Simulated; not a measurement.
# MnPd, PBE: a self-consistent calculation at fixed positions

Program: an electronic-structure code (development build), plane waves with its own PAW datasets. The cell is a known structure type with other elements put in, at an estimated volume. It was generated, and needn't be a real material.

## Input

Lengths are in Å, energies in eV and positions fractional. Keys for the starting density, mixing and convergence are left out.

```yaml
crystal:
  lattice:
    - [3.00206, 0.0, 0.0]
    - [0.0, 3.00206, 0.0]
    - [0.0, 0.0, 3.00206]
  atoms:
    - { symbol: Mn, position: [0.0, 0.0, 0.0] }
    - { symbol: Pd, position: [0.5, 0.5, 0.5] }
kpoints:
  mp_grid: { grid: [6, 6, 6], shift: [0.5, 0.5, 0.5] }
magnetization:
  spin_polarized: false
scf:
  occupations: { method: cold, width: 0.0402 }
  lower_state_search: "off"
hamiltonian:
  pseudopotentials: { kind: paw }
  xc: pbe
basis:
  ecutwfc: 420
```

## Result

- Free energy: -10870.5459 eV per cell, -5435.2730 eV per atom (its zero depends on the PAW datasets)
- Energy extrapolated to zero smearing: -10870.5457 eV per cell
- Valence electrons: 33
- k-points at the start of the run: 10
- Spin: not polarised

Electrons near each atom are the smooth valence density's integral over a sphere (radii in Å: Mn 1.40, Pd 1.40). The spheres may overlap, only waves up to 11 Å⁻¹ are summed, and the values aren't ionic charges.

| Atom | Electrons |
|---|---|
| Mn 1 | 14.60 |
| Pd 2 | 17.52 |

Long-wave Fourier components of the smooth valence density, as its integral over the cell times exp(-iG·r), in electrons:

| h k l | d, Å | Re | Im |
|---|---|---|---|
| 0 0 1 | 3.002 | -1.23 | 0.00 |
| 0 1 0 | 3.002 | -1.23 | 0.00 |
| 1 0 0 | 3.002 | -1.23 | 0.00 |
| 0 1 1 | 2.123 | 15.9 | 0.00 |
| 0 1 -1 | 2.123 | 15.9 | 0.00 |
| 1 0 1 | 2.123 | 15.9 | 0.00 |
| 1 0 -1 | 2.123 | 15.9 | 0.00 |
| 1 1 0 | 2.123 | 15.9 | 0.00 |
| 1 -1 0 | 2.123 | 15.9 | 0.00 |
| 1 1 1 | 1.733 | 0.60 | 0.00 |
| 1 1 -1 | 1.733 | 0.60 | 0.00 |
| 1 -1 1 | 1.733 | 0.60 | 0.00 |
| 1 -1 -1 | 1.733 | 0.60 | 0.00 |
| 0 0 2 | 1.501 | 9.45 | 0.00 |

This state isn't known to be the ground state.
